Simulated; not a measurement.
# Er2P4Cu2, a composed functional +U: a self-consistent calculation at fixed positions

Program: an electronic-structure code (development build), plane waves with its own PAW datasets. The cell is a known structure type with other elements put in, then strained and with its atoms displaced. It was generated, and needn't be a real material.

## Input

Lengths are in Å, energies in eV and positions fractional. Keys for the starting density, mixing and convergence are left out.

```yaml
crystal:
  lattice:
    - [3.849777, 0.042902, -0.050381]
    - [0.042902, 3.768056, -0.047784]
    - [-0.12777, -0.121186, 9.755183]
  atoms:
    - { symbol: Er, position: [0.243056, 0.306756, 0.210923] }
    - { symbol: Er, position: [0.78496, 0.764989, 0.752683] }
    - { symbol: P, position: [0.779811, 0.268153, 0.03051] }
    - { symbol: P, position: [0.270578, 0.797126, 0.023907] }
    - { symbol: P, position: [0.742595, 0.723984, 0.324109] }
    - { symbol: P, position: [0.24703, 0.244043, 0.688334] }
    - { symbol: Cu, position: [0.73023, 0.269376, 0.480508] }
    - { symbol: Cu, position: [0.218891, 0.73499, 0.504015] }
kpoints:
  mp_grid: { grid: [5, 5, 2], shift: [0.0, 0.0, 0.0] }
magnetization:
  spin_polarized: false
scf:
  occupations: { method: methfessel_paxton, width: 0.0312 }
hamiltonian:
  pseudopotentials: { kind: paw }
  xc: { exchange: b88, correlation: none }
  hubbard:
    projectors: all-electron-ortho-atomic
    sites:
      - { species: Cu, l: d, u_eff: 2.95 }
      - { species: Er, l: f, u_eff: 4.89 }
basis:
  ecutwfc: 420
```

## Result

- Free energy: -40180.0183 eV per cell, -5022.5023 eV per atom (its zero depends on the PAW datasets)
- Energy extrapolated to zero smearing: -40180.0184 eV per cell
- Valence electrons: 102
- k-points at the start of the run: 26
- Spin: not polarised

Electrons near each atom are the smooth valence density's integral over a sphere (radii in Å: Er 1.40, P 1.39, Cu 1.40). The spheres may overlap, only waves up to 11 Å⁻¹ are summed, and the values aren't ionic charges.

| Atom | Electrons |
|---|---|
| Er 1 | 20.39 |
| Er 2 | 20.13 |
| P 3 | 4.49 |
| P 4 | 4.46 |
| P 5 | 4.62 |
| P 6 | 4.58 |
| Cu 7 | 18.60 |
| Cu 8 | 18.56 |

Eigenvalues of the Hubbard occupation matrices (for one spin):

- Er 1 4f: 0.01 0.92 0.97 0.97 0.99 0.99 0.99
- Er 2 4f: 0.00 0.94 0.96 0.99 0.99 0.99 1.00
- Cu 7 3d: 0.96 0.98 0.98 0.99 0.99
- Cu 8 3d: 0.97 0.97 0.98 0.99 0.99

Long-wave Fourier components of the smooth valence density, as its integral over the cell times exp(-iG·r), in electrons:

| h k l | d, Å | Re | Im |
|---|---|---|---|
| 0 0 1 | 9.750 | -26.1 | -2.57 |
| 0 0 2 | 4.875 | 0.79 | -6.73 |
| 1 0 0 | 3.848 | 5.61 | -0.33 |
| 0 1 0 | 3.767 | -7.56 | 0.81 |
| 1 0 -1 | 3.611 | 23.8 | -7.28 |
| 1 0 1 | 3.548 | -25.1 | -0.72 |
| 0 1 -1 | 3.543 | 31.1 | -11.4 |
| 0 1 1 | 3.485 | -25.8 | 3.71 |
| 0 0 3 | 3.250 | -32.7 | -10.8 |
| 1 0 -2 | 3.059 | 11.8 | -0.53 |
| 0 1 -2 | 3.017 | 6.08 | -3.48 |
| 1 0 2 | 2.983 | -16.6 | -2.47 |
| 0 1 2 | 2.946 | -4.96 | -0.10 |
| 1 1 0 | 2.722 | 1.25 | 11.0 |

This state isn't known to be the ground state.
